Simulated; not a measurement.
# Sb2O2Ag2Cu, r2SCAN: a self-consistent calculation at fixed positions

Program: an electronic-structure code (development build), plane waves with its own PAW datasets. The cell is a crystal's, with a point defect. It was generated, and needn't be a real material.

## Input

Lengths are in Å, energies in eV and positions fractional. Keys for the starting density, mixing and convergence are left out.

```yaml
crystal:
  lattice:
    - [-3.117227, -0.041424, 3.174207]
    - [3.021872, -0.00254, 3.078852]
    - [0.038884, 6.159945, -0.043964]
  atoms:
    - { symbol: Sb, position: [0.990414, 0.001135, 0.997615] }
    - { symbol: Sb, position: [0.497489, 0.498833, 0.502178] }
    - { symbol: O, position: [0.993915, 0.991078, 0.501836] }
    - { symbol: O, position: [0.513811, 0.501619, 0.99768] }
    - { symbol: Ag, position: [0.996823, 0.506725, 0.249388] }
    - { symbol: Ag, position: [0.473522, 0.006452, 0.739169] }
    - { symbol: Cu, position: [0.521364, 0.990836, 0.218215] }
kpoints:
  mp_grid: { grid: [4, 4, 3], shift: [0.0, 0.5, 0.5] }
magnetization:
  spin_polarized: false
scf:
  occupations: { method: fermi_dirac }
  lower_state_search: "off"
hamiltonian:
  pseudopotentials: { kind: paw }
  xc: r2scan
total_charge: 2
basis:
  ecutwfc: 500
```

## Result

- Free energy: -35990.7768 eV per cell, -5141.5395 eV per atom (its zero depends on the PAW datasets)
- Energy extrapolated to zero smearing: -35990.7422 eV per cell
- Valence electrons: 97
- k-points at the start of the run: 24
- Spin: not polarised

Electrons near each atom are the smooth valence density's integral over a sphere (radii in Å: Sb 1.40, O 0.95, Ag 1.40, Cu 1.40). The spheres may overlap, only waves up to 11 Å⁻¹ are summed, and the values aren't ionic charges.

| Atom | Electrons |
|---|---|
| Sb 1 | 12.85 |
| Sb 2 | 12.81 |
| O 3 | 5.27 |
| O 4 | 5.28 |
| Ag 5 | 17.99 |
| Ag 6 | 17.97 |
| Cu 7 | 18.21 |

Long-wave Fourier components of the smooth valence density, as its integral over the cell times exp(-iG·r), in electrons:

| h k l | d, Å | Re | Im |
|---|---|---|---|
| 0 0 1 | 6.159 | 2.41 | -16.8 |
| 1 0 0 | 4.448 | -16.2 | 1.12 |
| 0 1 0 | 4.313 | 16.4 | 1.16 |
| 1 0 -1 | 3.638 | 3.59 | 14.5 |
| 1 0 1 | 3.574 | 12.7 | -11.2 |
| 0 1 -1 | 3.535 | 10.1 | -12.7 |
| 0 1 1 | 3.532 | 14.1 | 12.7 |
| 1 1 0 | 3.125 | -13.4 | 0.50 |
| 0 0 2 | 3.080 | -12.1 | -7.54 |
| 1 -1 0 | 3.068 | -12.8 | -0.35 |
| 1 1 -1 | 2.803 | -4.85 | -14.4 |
| 1 1 1 | 2.772 | 0.78 | 13.9 |
| 1 -1 -1 | 2.760 | -6.32 | -13.0 |
| 1 -1 1 | 2.733 | 2.29 | 14.8 |

This state isn't known to be the ground state.
